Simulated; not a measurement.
# P2O2N4W8, a composed functional: a self-consistent calculation at fixed positions

Program: an electronic-structure code (development build), plane waves with its own PAW datasets. The cell is disordered. It was generated, and needn't be a real material.

## Input

Lengths are in Å, energies in eV and positions fractional. Keys for the starting density, mixing and convergence are left out.

```yaml
crystal:
  lattice:
    - [5.994621, 0.713219, -1.044523]
    - [-0.499604, 6.001383, 0.43927]
    - [-0.072225, 0.529014, 7.421092]
  atoms:
    - { symbol: P, position: [0.774132, 0.349204, 0.596572] }
    - { symbol: P, position: [0.141502, 0.09149, 0.015109] }
    - { symbol: O, position: [0.495195, 0.989841, 0.148277] }
    - { symbol: O, position: [0.398202, 0.959702, 0.911533] }
    - { symbol: "N", position: [0.918674, 0.633604, 0.686001] }
    - { symbol: "N", position: [0.960528, 0.37098, 0.856071] }
    - { symbol: "N", position: [0.745886, 0.142582, 0.912594] }
    - { symbol: "N", position: [0.523845, 0.097268, 0.367883] }
    - { symbol: W, position: [0.856922, 0.253735, 0.215678] }
    - { symbol: W, position: [0.617764, 0.905467, 0.681671] }
    - { symbol: W, position: [0.142773, 0.111557, 0.588282] }
    - { symbol: W, position: [0.951128, 0.699091, 0.01118] }
    - { symbol: W, position: [0.37742, 0.419544, 0.142242] }
    - { symbol: W, position: [0.75521, 0.722176, 0.353173] }
    - { symbol: W, position: [0.265337, 0.787728, 0.347504] }
    - { symbol: W, position: [0.312138, 0.527938, 0.729756] }
kpoints:
  mp_grid: { grid: [3, 3, 3], shift: [0.0, 0.5, 0.0] }
magnetization:
  spin_polarized: false
scf:
  occupations: { method: fermi_dirac }
  lower_state_search: "off"
hamiltonian:
  pseudopotentials: { kind: paw }
  xc:
    exchange: { pbe: { weight: 1.0, kappa: 1.158, mu: 0.274 } }
    correlation: { pbe: { weight: 1.0, beta: 0.0563 } }
basis:
  ecutwfc: 420
```

## Result

- Free energy: -88054.5978 eV per cell, -5503.4124 eV per atom (its zero depends on the PAW datasets)
- Energy extrapolated to zero smearing: -88054.3425 eV per cell
- Valence electrons: 154
- k-points at the start of the run: 14
- Spin: not polarised

Electrons near each atom are the smooth valence density's integral over a sphere (radii in Å: P 1.39, O 0.95, N 1.02, W 1.40). The spheres may overlap, only waves up to 11 Å⁻¹ are summed, and the values aren't ionic charges.

| Atom | Electrons |
|---|---|
| P 1 | 4.50 |
| P 2 | 4.66 |
| O 3 | 5.48 |
| O 4 | 5.47 |
| N 5 | 4.64 |
| N 6 | 4.64 |
| N 7 | 4.44 |
| N 8 | 4.57 |
| W 9 | 11.94 |
| W 10 | 11.98 |
| W 11 | 11.96 |
| W 12 | 12.02 |
| W 13 | 11.97 |
| W 14 | 11.98 |
| W 15 | 12.01 |
| W 16 | 11.91 |

Long-wave Fourier components of the smooth valence density, as its integral over the cell times exp(-iG·r), in electrons:

| h k l | d, Å | Re | Im |
|---|---|---|---|
| 0 0 1 | 7.247 | 1.73 | -5.22 |
| 1 0 0 | 6.029 | 0.20 | -1.73 |
| 0 1 0 | 5.968 | 5.78 | 8.20 |
| 1 0 -1 | 5.098 | -0.95 | -2.89 |
| 0 1 1 | 4.989 | -7.92 | -6.88 |
| 1 1 0 | 4.348 | -11.9 | 0.08 |
| 0 1 -1 | 4.301 | -6.94 | -6.74 |
| 1 0 1 | 4.279 | 8.04 | 3.84 |
| 1 -1 0 | 4.143 | -9.90 | 7.31 |
| 1 -1 -1 | 4.007 | 3.44 | -6.28 |
| 1 1 -1 | 3.758 | 0.79 | 23.1 |
| 1 1 1 | 3.699 | -1.76 | 3.62 |
| 0 0 2 | 3.624 | -14.6 | -8.41 |
| 1 0 -2 | 3.380 | 17.6 | -3.44 |

This state isn't known to be the ground state.
